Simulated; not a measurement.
# O4Cu4Cs4, r2SCAN: a self-consistent calculation at fixed positions

Program: an electronic-structure code (development build), plane waves with its own PAW datasets. The cell matches entry 1536958 of the Crystallography Open Database, at 0.987 times its volume per atom.

## Input

Lengths are in Å, energies in eV and positions fractional. Keys for the starting density, mixing and convergence are left out.

```yaml
crystal:
  lattice:
    - [5.8731647, 0.0, 0.0]
    - [2.93658235, -5.09658079, -5.06372532]
    - [2.93658235, 5.09658079, -5.06372532]
  atoms:
    - { symbol: O, position: [0.125, 0.0011, 0.7489] }
    - { symbol: O, position: [0.625, 0.5011, 0.2489] }
    - { symbol: O, position: [0.375, 0.4989, 0.7511] }
    - { symbol: O, position: [0.875, 0.9989, 0.2511] }
    - { symbol: Cu, position: [0.0, 0.0, 0.0] }
    - { symbol: Cu, position: [0.5, 0.5, 0.5] }
    - { symbol: Cu, position: [0.25, 0.75, 0.75] }
    - { symbol: Cu, position: [0.75, 0.25, 0.25] }
    - { symbol: Cs, position: [0.125, 0.5465, 0.2035] }
    - { symbol: Cs, position: [0.625, 0.0465, 0.7035] }
    - { symbol: Cs, position: [0.375, 0.9535, 0.2965] }
    - { symbol: Cs, position: [0.875, 0.4535, 0.7965] }
kpoints:
  mp_grid: { grid: [4, 3, 3], shift: [0.0, 0.5, 0.5] }
magnetization:
  spin_polarized: true
scf:
  occupations: { method: methfessel_paxton, width: 0.0123 }
hamiltonian:
  pseudopotentials: { kind: paw }
  xc: r2scan
basis:
  ecutwfc: 500
```

## Result

- Free energy: -51545.3238 eV per cell, -4295.4436 eV per atom (its zero depends on the PAW datasets)
- Energy extrapolated to zero smearing: -51545.3238 eV per cell
- Valence electrons: 136
- k-points at the start of the run: 14
- Spin: collinear, with every site's spin moment under 0.01 μB

Electrons near each atom are the smooth valence density's integral over a sphere (radii in Å: O 0.95, Cu 1.40, Cs 1.40). The spheres may overlap, only waves up to 11 Å⁻¹ are summed, and the values aren't ionic charges.

| Atom | Electrons |
|---|---|
| O 1 | 5.70 |
| O 2 | 5.70 |
| O 3 | 5.70 |
| O 4 | 5.70 |
| Cu 5 | 19.34 |
| Cu 6 | 19.34 |
| Cu 7 | 19.34 |
| Cu 8 | 19.34 |
| Cs 9 | 6.70 |
| Cs 10 | 6.70 |
| Cs 11 | 6.70 |
| Cs 12 | 6.70 |

Long-wave Fourier components of the smooth valence density, as its integral over the cell times exp(-iG·r), in electrons:

| h k l | d, Å | Re | Im |
|---|---|---|---|
| 0 1 -1 | 5.097 | 55.0 | 0.00 |
| 1 0 1 | 5.089 | 73.3 | 0.00 |
| 1 1 0 | 5.089 | 73.3 | 0.00 |
| 0 0 2 | 3.592 | -33.8 | 0.00 |
| 0 2 0 | 3.592 | 33.8 | 0.00 |
| 1 0 -1 | 3.590 | 0.06 | 0.00 |
| 1 1 2 | 3.590 | 0.06 | 0.00 |
| 1 2 1 | 3.590 | -0.06 | 0.00 |
| 1 -1 0 | 3.590 | -0.06 | 0.00 |
| 1 2 -1 | 2.941 | 56.0 | 0.00 |
| 1 -1 2 | 2.941 | 56.0 | 0.00 |
| 2 1 1 | 2.937 | 86.5 | 0.00 |
| 0 2 -2 | 2.548 | 34.6 | 0.00 |
| 2 0 2 | 2.544 | 48.7 | 0.00 |

This state isn't known to be the ground state.
